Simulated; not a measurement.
# Dy4Rh8, PBE: a self-consistent calculation at fixed positions

Program: an electronic-structure code (development build), plane waves with its own PAW datasets. The cell matches entry 1524290 of the Crystallography Open Database, at 1.029 times its volume per atom.

## Input

Lengths are in Å, energies in eV and positions fractional. Keys for the starting density, mixing and convergence are left out.

```yaml
crystal:
  lattice:
    - [3.77702353, 3.77702353, 7.55404706]
    - [7.55404706, 3.77702353, 3.77702353]
    - [3.77702353, 7.55404706, 3.77702353]
  atoms:
    - { symbol: Dy, position: [0.0, 0.0, 0.0], spin: 5.0 }
    - { symbol: Dy, position: [0.5, 0.5, 0.5], spin: 5.0 }
    - { symbol: Dy, position: [0.125, 0.125, 0.125], spin: 5.0 }
    - { symbol: Dy, position: [0.625, 0.625, 0.625], spin: 5.0 }
    - { symbol: Rh, position: [0.3125, 0.3125, 0.3125], spin: 1.0 }
    - { symbol: Rh, position: [0.8125, 0.8125, 0.8125], spin: 1.0 }
    - { symbol: Rh, position: [0.0625, 0.5625, 0.0625], spin: 1.0 }
    - { symbol: Rh, position: [0.5625, 0.0625, 0.5625], spin: 1.0 }
    - { symbol: Rh, position: [0.0625, 0.5625, 0.5625], spin: 1.0 }
    - { symbol: Rh, position: [0.5625, 0.0625, 0.0625], spin: 1.0 }
    - { symbol: Rh, position: [0.0625, 0.0625, 0.5625], spin: 1.0 }
    - { symbol: Rh, position: [0.5625, 0.5625, 0.0625], spin: 1.0 }
kpoints:
  mp_grid: { grid: [4, 4, 4], shift: [0.5, 0.5, 0.5] }
magnetization:
  spin_polarized: true
scf:
  occupations: { method: methfessel_paxton, width: 0.0173 }
hamiltonian:
  pseudopotentials: { kind: paw }
  xc: pbe
basis:
  ecutwfc: 420
```

## Result

- Free energy: -93652.3146 eV per cell, -7804.3595 eV per atom (its zero depends on the PAW datasets)
- Energy extrapolated to zero smearing: -93652.3146 eV per cell
- Valence electrons: 216
- k-points at the start of the run: 32 (the crystal's symmetry wasn't imposed)
- Spin: collinear

Electrons near each atom are the smooth valence density's integral over a sphere (radii in Å: Dy 1.40, Rh 1.40). The spheres may overlap, only waves up to 11 Å⁻¹ are summed, and the values aren't ionic charges. The spin moments are the program's own, from other spheres that don't overlap.

| Atom | Electrons | Spin moment, μB |
|---|---|---|
| Dy 1 | 17.87 | 4.74 |
| Dy 2 | 17.87 | 4.74 |
| Dy 3 | 17.87 | 4.74 |
| Dy 4 | 17.87 | 4.74 |
| Rh 5 | 16.37 | 0.02 |
| Rh 6 | 16.37 | 0.02 |
| Rh 7 | 16.37 | 0.05 |
| Rh 8 | 16.37 | 0.05 |
| Rh 9 | 16.37 | 0.05 |
| Rh 10 | 16.37 | 0.05 |
| Rh 11 | 16.37 | 0.05 |
| Rh 12 | 16.37 | 0.05 |

Long-wave Fourier components of the smooth valence density, as its integral over the cell times exp(-iG·r), in electrons:

| h k l | d, Å | Re | Im |
|---|---|---|---|
| 0 1 1 | 4.361 | -7.14 | 7.14 |
| 1 0 1 | 4.361 | -7.14 | 7.14 |
| 1 1 0 | 4.361 | -7.14 | 7.14 |
| 2 2 2 | 4.361 | -7.16 | -7.16 |
| 0 1 -1 | 2.671 | 45.7 | 0.00 |
| 1 0 -1 | 2.671 | 45.7 | 0.00 |
| 1 -1 0 | 2.671 | 45.7 | 0.00 |
| 2 3 3 | 2.671 | 45.7 | 0.00 |
| 3 2 3 | 2.671 | 45.7 | 0.00 |
| 3 3 2 | 2.671 | 45.7 | 0.00 |
| 0 0 2 | 2.278 | 42.6 | -42.6 |
| 0 2 0 | 2.278 | 42.6 | -42.6 |
| 1 3 2 | 2.278 | 42.6 | 42.6 |
| 2 0 0 | 2.278 | 42.6 | -42.6 |

This state isn't known to be the ground state. An open f shell has many self-consistent states, and a run often ends in a higher one.
